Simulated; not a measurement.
# YbMn2Tl2, PBE: a self-consistent calculation at fixed positions

Program: an electronic-structure code (development build), plane waves with its own PAW datasets. The cell is a known structure type with other elements put in, then strained and with its atoms displaced. It was generated, and needn't be a real material.

## Input

Lengths are in Å, energies in eV and positions fractional. Keys for the starting density, mixing and convergence are left out.

```yaml
crystal:
  lattice:
    - [4.533848, 0.000745, -0.003024]
    - [-2.266279, 3.893991, -0.000656]
    - [-0.004975, -0.004119, 7.443989]
  atoms:
    - { symbol: Yb, position: [0.950916, 0.954121, 0.944205] }
    - { symbol: Mn, position: [0.319138, 0.642552, 0.627664] }
    - { symbol: Mn, position: [0.6547, 0.26476, 0.381169] }
    - { symbol: Tl, position: [0.40791, 0.596131, 0.247701] }
    - { symbol: Tl, position: [0.708282, 0.376806, 0.746574] }
kpoints:
  mp_grid: { grid: [5, 5, 3], shift: [0.5, 0.5, 0.5] }
magnetization:
  spin_polarized: false
scf:
  occupations: { method: fermi_dirac }
  lower_state_search: "off"
hamiltonian:
  pseudopotentials: { kind: paw }
  xc: pbe
basis:
  ecutwfc: 420
```

## Result

- Free energy: -44474.8704 eV per cell, -8894.9741 eV per atom (its zero depends on the PAW datasets)
- Energy extrapolated to zero smearing: -44474.6214 eV per cell
- Valence electrons: 80
- k-points at the start of the run: 38
- Spin: not polarised

Electrons near each atom are the smooth valence density's integral over a sphere (radii in Å: Yb 1.40, Mn 1.40, Tl 1.40). The spheres may overlap, only waves up to 11 Å⁻¹ are summed, and the values aren't ionic charges.

| Atom | Electrons |
|---|---|
| Yb 1 | 22.02 |
| Mn 2 | 14.13 |
| Mn 3 | 14.12 |
| Tl 4 | 11.42 |
| Tl 5 | 11.58 |

Long-wave Fourier components of the smooth valence density, as its integral over the cell times exp(-iG·r), in electrons:

| h k l | d, Å | Re | Im |
|---|---|---|---|
| 0 0 1 | 7.444 | 0.69 | 8.19 |
| 1 0 0 | 3.919 | -3.51 | 8.39 |
| 1 -1 0 | 3.918 | 3.31 | 3.89 |
| 0 1 0 | 3.894 | -4.07 | 1.64 |
| 0 0 2 | 3.722 | -2.39 | 11.2 |
| 1 0 -1 | 3.470 | 23.9 | -6.22 |
| 1 -1 -1 | 3.468 | 24.5 | -2.57 |
| 1 -1 1 | 3.466 | 28.5 | 0.34 |
| 1 0 1 | 3.465 | 23.4 | 16.5 |
| 0 1 -1 | 3.452 | 27.1 | 4.71 |
| 0 1 1 | 3.449 | 15.8 | 9.30 |
| 1 0 -2 | 2.701 | 37.2 | -6.37 |
| 1 -1 -2 | 2.699 | -2.57 | -7.74 |
| 1 -1 2 | 2.698 | 26.6 | 6.01 |

This state isn't known to be the ground state.
